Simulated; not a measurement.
# Cr8Zr4, PBE: a self-consistent calculation at fixed positions

Program: an electronic-structure code (development build), plane waves with its own PAW datasets. The cell is disordered. It was generated, and needn't be a real material.

## Input

Lengths are in Å, energies in eV and positions fractional. Keys for the starting density, mixing and convergence are left out.

```yaml
crystal:
  lattice:
    - [5.407317, -1.279794, 0.403539]
    - [0.735726, 5.234006, 0.540578]
    - [-0.460077, -0.319261, 6.376524]
  atoms:
    - { symbol: Cr, position: [0.694871, 0.114786, 0.166978] }
    - { symbol: Cr, position: [0.11197, 0.775034, 0.40644] }
    - { symbol: Cr, position: [0.506221, 0.953915, 0.485747] }
    - { symbol: Cr, position: [0.452927, 0.461154, 0.112848] }
    - { symbol: Cr, position: [0.676191, 0.310481, 0.828639] }
    - { symbol: Cr, position: [0.790043, 0.714866, 0.663889] }
    - { symbol: Zr, position: [0.914865, 0.319366, 0.478451] }
    - { symbol: Zr, position: [0.872949, 0.704407, 0.066583] }
    - { symbol: Zr, position: [0.424207, 0.449913, 0.514545] }
    - { symbol: Zr, position: [0.168833, 0.998156, 0.759413] }
    - { symbol: Cr, position: [0.126676, 0.13915, 0.160541] }
    - { symbol: Cr, position: [0.160778, 0.467596, 0.846131] }
kpoints:
  mp_grid: { grid: [3, 4, 3], shift: [0.5, 0.5, 0.0] }
magnetization:
  spin_polarized: false
scf:
  occupations: { method: fermi_dirac }
  lower_state_search: "off"
hamiltonian:
  pseudopotentials: { kind: paw }
  xc: pbe
basis:
  ecutwfc: 420
```

## Result

- Free energy: -43747.1382 eV per cell, -3645.5949 eV per atom (its zero depends on the PAW datasets)
- Energy extrapolated to zero smearing: -43746.8674 eV per cell
- Valence electrons: 160
- k-points at the start of the run: 18
- Spin: not polarised

Electrons near each atom are the smooth valence density's integral over a sphere (radii in Å: Cr 1.40, Zr 1.40). The spheres may overlap, only waves up to 11 Å⁻¹ are summed, and the values aren't ionic charges.

| Atom | Electrons |
|---|---|
| Cr 1 | 13.79 |
| Cr 2 | 13.86 |
| Cr 3 | 13.74 |
| Cr 4 | 13.73 |
| Cr 5 | 13.74 |
| Cr 6 | 13.92 |
| Zr 7 | 10.56 |
| Zr 8 | 10.48 |
| Zr 9 | 10.60 |
| Zr 10 | 10.44 |
| Cr 11 | 13.72 |
| Cr 12 | 13.75 |

Long-wave Fourier components of the smooth valence density, as the integral over the cell of the density times exp(-iG·r), in electrons:

| h k l | d, Å | Re | Im |
|---|---|---|---|
| 0 0 1 | 6.394 | -4.06 | -0.11 |
| 1 0 0 | 5.551 | 4.96 | 3.23 |
| 0 1 0 | 5.289 | -6.55 | -9.00 |
| 1 0 1 | 4.228 | -0.22 | 5.27 |
| 0 1 1 | 4.166 | -15.0 | -32.1 |
| 1 0 -1 | 4.156 | 7.19 | -0.47 |
| 1 -1 0 | 4.003 | 3.72 | -10.2 |
| 0 1 -1 | 3.991 | -4.77 | -3.44 |
| 1 1 0 | 3.676 | 5.41 | 12.9 |
| 1 -1 -1 | 3.425 | 7.36 | 2.10 |
| 1 -1 1 | 3.362 | 22.3 | -0.69 |
| 1 1 1 | 3.246 | 11.7 | -1.99 |
| 0 0 2 | 3.197 | 2.75 | -11.1 |
| 1 1 -1 | 3.131 | 1.81 | 19.2 |

This state isn't known to be the ground state. Spin polarisation was switched off, and a magnetic state may lie much lower.
